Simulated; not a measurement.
# Ca7N2Pb3, PBE with spin-orbit coupling: a self-consistent calculation at fixed positions

Program: an electronic-structure code (development build), plane waves with its own PAW datasets. The cell is a known structure type with other elements put in, then strained and with its atoms displaced. It was generated, and needn't be a real material.

## Input

Lengths are in Å, energies in eV and positions fractional. Keys for the starting density, mixing and convergence are left out.

```yaml
crystal:
  lattice:
    - [4.764051, -0.010622, -0.009382]
    - [2.408861, -12.160008, 0.072161]
    - [0.009344, 0.030293, -4.738916]
  atoms:
    - { symbol: Ca, position: [0.988252, 0.001379, 0.984444] }
    - { symbol: "N", position: [0.102665, 0.792178, 0.013324] }
    - { symbol: "N", position: [0.896089, 0.205531, 0.986241] }
    - { symbol: Ca, position: [0.379283, 0.198399, 0.998105] }
    - { symbol: Ca, position: [0.606392, 0.797571, 0.004743] }
    - { symbol: Ca, position: [0.222587, 0.598031, 0.998808] }
    - { symbol: Ca, position: [0.800621, 0.397216, 0.986524] }
    - { symbol: Pb, position: [0.291558, 0.415872, 0.515831] }
    - { symbol: Pb, position: [0.720855, 0.591663, 0.515289] }
    - { symbol: Pb, position: [0.489981, 0.002196, 0.503385] }
    - { symbol: Ca, position: [0.095535, 0.799938, 0.492873] }
    - { symbol: Ca, position: [0.910143, 0.197411, 0.519585] }
kpoints:
  mp_grid: { grid: [4, 2, 4], shift: [0.5, 0.0, 0.5] }
magnetization:
  noncollinear: true
  spin_orbit: true
scf:
  occupations: { method: fermi_dirac }
hamiltonian:
  pseudopotentials: { kind: paw_fr }
  xc: pbe
basis:
  ecutwfc: 420
```

## Result

- Free energy: -49329.9903 eV per cell, -4110.8325 eV per atom (its zero depends on the PAW datasets)
- Energy extrapolated to zero smearing: -49329.9232 eV per cell
- Valence electrons: 122
- k-points at the start of the run: 16
- Spin: spinor wavefunctions, with every site's spin moment under 0.01 μB

Electrons near each atom are the smooth valence density's integral over a sphere (radii in Å: Ca 1.40, N 1.02, Pb 1.40). The spheres may overlap, only waves up to 11 Å⁻¹ are summed, and the values aren't ionic charges.

| Atom | Electrons |
|---|---|
| Ca 1 | 8.54 |
| N 2 | 4.78 |
| N 3 | 4.81 |
| Ca 4 | 8.62 |
| Ca 5 | 8.61 |
| Ca 6 | 8.59 |
| Ca 7 | 8.59 |
| Pb 8 | 12.21 |
| Pb 9 | 12.21 |
| Pb 10 | 12.25 |
| Ca 11 | 8.63 |
| Ca 12 | 8.66 |

Long-wave Fourier components of the smooth valence density, as its integral over the cell times exp(-iG·r), in electrons:

| h k l | d, Å | Re | Im |
|---|---|---|---|
| 0 1 0 | 12.154 | -0.65 | 0.19 |
| 0 2 0 | 6.077 | 0.98 | -1.52 |
| 0 0 1 | 4.739 | -0.15 | 4.21 |
| 1 1 0 | 4.679 | 1.74 | -0.70 |
| 1 0 0 | 4.671 | 4.17 | -0.92 |
| 0 1 -1 | 4.434 | 2.20 | 0.66 |
| 0 1 1 | 4.396 | 7.22 | -1.64 |
| 1 2 0 | 4.115 | -4.30 | -0.60 |
| 1 -1 0 | 4.099 | -1.09 | 0.83 |
| 0 3 0 | 4.051 | -6.12 | -1.36 |
| 0 2 -1 | 3.760 | -15.0 | -1.13 |
| 0 2 1 | 3.714 | -13.4 | 1.92 |
| 1 3 0 | 3.410 | -14.9 | 2.37 |
| 1 -2 0 | 3.395 | -14.6 | -0.86 |

This state isn't known to be the ground state.
